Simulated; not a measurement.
# NaBeIn3, r2SCAN with spin-orbit coupling: a self-consistent calculation at fixed positions

Program: an electronic-structure code (development build), plane waves with its own PAW datasets. The cell is a known structure type with other elements put in, at an estimated volume. It was generated, and needn't be a real material.

## Input

Lengths are in Å, energies in eV and positions fractional. Keys for the starting density, mixing and convergence are left out.

```yaml
crystal:
  lattice:
    - [4.301523, 0.0, 0.0]
    - [0.0, 4.301523, 0.0]
    - [0.0, 0.0, 4.301523]
  atoms:
    - { symbol: Na, position: [0.5, 0.5, 0.5] }
    - { symbol: Be, position: [0.0, 0.0, 0.0] }
    - { symbol: In, position: [0.0, 0.0, 0.5] }
    - { symbol: In, position: [0.5, 0.0, 0.0] }
    - { symbol: In, position: [0.0, 0.5, 0.0] }
kpoints:
  mp_grid: { grid: [4, 4, 4], shift: [0.0, 0.0, 0.0] }
magnetization:
  noncollinear: true
  spin_orbit: true
scf:
  occupations: { method: fermi_dirac }
hamiltonian:
  pseudopotentials: { kind: paw_fr }
  xc: r2scan
basis:
  ecutwfc: 500
```

## Result

- Free energy: -18384.2037 eV per cell, -3676.8407 eV per atom (its zero depends on the PAW datasets)
- Energy extrapolated to zero smearing: -18384.1656 eV per cell
- Valence electrons: 50
- k-points at the start of the run: 10
- Spin: spinor wavefunctions, with every site's spin moment under 0.01 μB

Electrons near each atom are the smooth valence density's integral over a sphere (radii in Å: Na 1.40, Be 1.31, In 1.40). The spheres may overlap, only waves up to 11 Å⁻¹ are summed, and the values aren't ionic charges.

| Atom | Electrons |
|---|---|
| Na 1 | 8.51 |
| Be 2 | 3.37 |
| In 3 | 11.90 |
| In 4 | 11.90 |
| In 5 | 11.90 |

Long-wave Fourier components of the smooth valence density, as its integral over the cell times exp(-iG·r), in electrons:

| h k l | d, Å | Re | Im |
|---|---|---|---|
| 0 0 1 | 4.301 | 3.42 | 0.00 |
| 0 1 0 | 4.301 | 3.42 | 0.00 |
| 1 0 0 | 4.301 | 3.42 | 0.00 |
| 0 1 1 | 3.042 | -0.30 | 0.00 |
| 0 1 -1 | 3.042 | -0.30 | 0.00 |
| 1 0 1 | 3.042 | -0.30 | 0.00 |
| 1 0 -1 | 3.042 | -0.30 | 0.00 |
| 1 1 0 | 3.042 | -0.30 | 0.00 |
| 1 -1 0 | 3.042 | -0.30 | 0.00 |
| 1 1 1 | 2.483 | -24.4 | 0.00 |
| 1 1 -1 | 2.483 | -24.4 | 0.00 |
| 1 -1 1 | 2.483 | -24.4 | 0.00 |
| 1 -1 -1 | 2.483 | -24.4 | 0.00 |
| 0 0 2 | 2.151 | 21.4 | 0.00 |

This state isn't known to be the ground state.
